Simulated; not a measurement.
# B4W4La2, PBE: a self-consistent calculation at fixed positions

Program: an electronic-structure code (development build), plane waves with its own PAW datasets. The cell is a known structure type with other elements put in, at an estimated volume. It was generated, and needn't be a real material.

## Input

Lengths are in Å, energies in eV and positions fractional. Keys for the starting density, mixing and convergence are left out.

```yaml
crystal:
  lattice:
    - [0.0, 3.879116, 0.0]
    - [3.963936, 0.0, 0.0]
    - [1.981968, 1.939558, -9.843869]
  atoms:
    - { symbol: B, position: [0.606, 0.356, 0.288] }
    - { symbol: B, position: [0.394, 0.644, 0.712] }
    - { symbol: W, position: [0.9629, 0.7129, 0.5742] }
    - { symbol: W, position: [0.0371, 0.2871, 0.4258] }
    - { symbol: W, position: [0.4619, 0.2119, 0.5762] }
    - { symbol: W, position: [0.5381, 0.7881, 0.4238] }
    - { symbol: La, position: [0.165, 0.915, 0.17] }
    - { symbol: La, position: [0.835, 0.085, 0.83] }
    - { symbol: B, position: [0.716, 0.466, 0.068] }
    - { symbol: B, position: [0.284, 0.534, 0.932] }
kpoints:
  mp_grid: { grid: [5, 5, 2], shift: [0.0, 0.0, 0.5] }
magnetization:
  spin_polarized: false
scf:
  occupations: { method: gaussian, width: 0.031 }
  lower_state_search: "off"
hamiltonian:
  pseudopotentials: { kind: paw }
  xc: pbe
basis:
  ecutwfc: 420
```

## Result

- Free energy: -54655.5796 eV per cell, -5465.5580 eV per atom (its zero depends on the PAW datasets)
- Energy extrapolated to zero smearing: -54655.5762 eV per cell
- Valence electrons: 90
- k-points at the start of the run: 25
- Spin: not polarised

Electrons near each atom are the smooth valence density's integral over a sphere (radii in Å: B 1.15, W 1.40, La 1.40). The spheres may overlap, only waves up to 11 Å⁻¹ are summed, and the values aren't ionic charges.

| Atom | Electrons |
|---|---|
| B 1 | 2.81 |
| B 2 | 2.81 |
| W 3 | 13.43 |
| W 4 | 13.43 |
| W 5 | 13.39 |
| W 6 | 13.39 |
| La 7 | 8.32 |
| La 8 | 8.32 |
| B 9 | 2.38 |
| B 10 | 2.38 |

Long-wave Fourier components of the smooth valence density, as its integral over the cell times exp(-iG·r), in electrons:

| h k l | d, Å | Re | Im |
|---|---|---|---|
| 0 0 1 | 9.844 | -33.4 | 0.00 |
| 0 0 2 | 4.922 | 16.6 | 0.00 |
| 0 1 0 | 3.886 | 4.14 | 0.00 |
| 0 1 1 | 3.886 | 4.14 | 0.00 |
| 1 0 0 | 3.806 | 2.12 | 0.00 |
| 1 0 1 | 3.806 | -2.12 | 0.00 |
| 0 1 2 | 3.393 | -0.14 | 0.00 |
| 0 1 -1 | 3.393 | -0.14 | 0.00 |
| 1 0 2 | 3.339 | -6.03 | 0.00 |
| 1 0 -1 | 3.339 | 6.04 | 0.00 |
| 0 0 3 | 3.281 | -11.4 | 0.00 |
| 0 1 3 | 2.793 | -6.75 | 0.00 |
| 0 1 -2 | 2.793 | -6.75 | 0.00 |
| 1 0 3 | 2.763 | -3.88 | 0.00 |

This state isn't known to be the ground state.
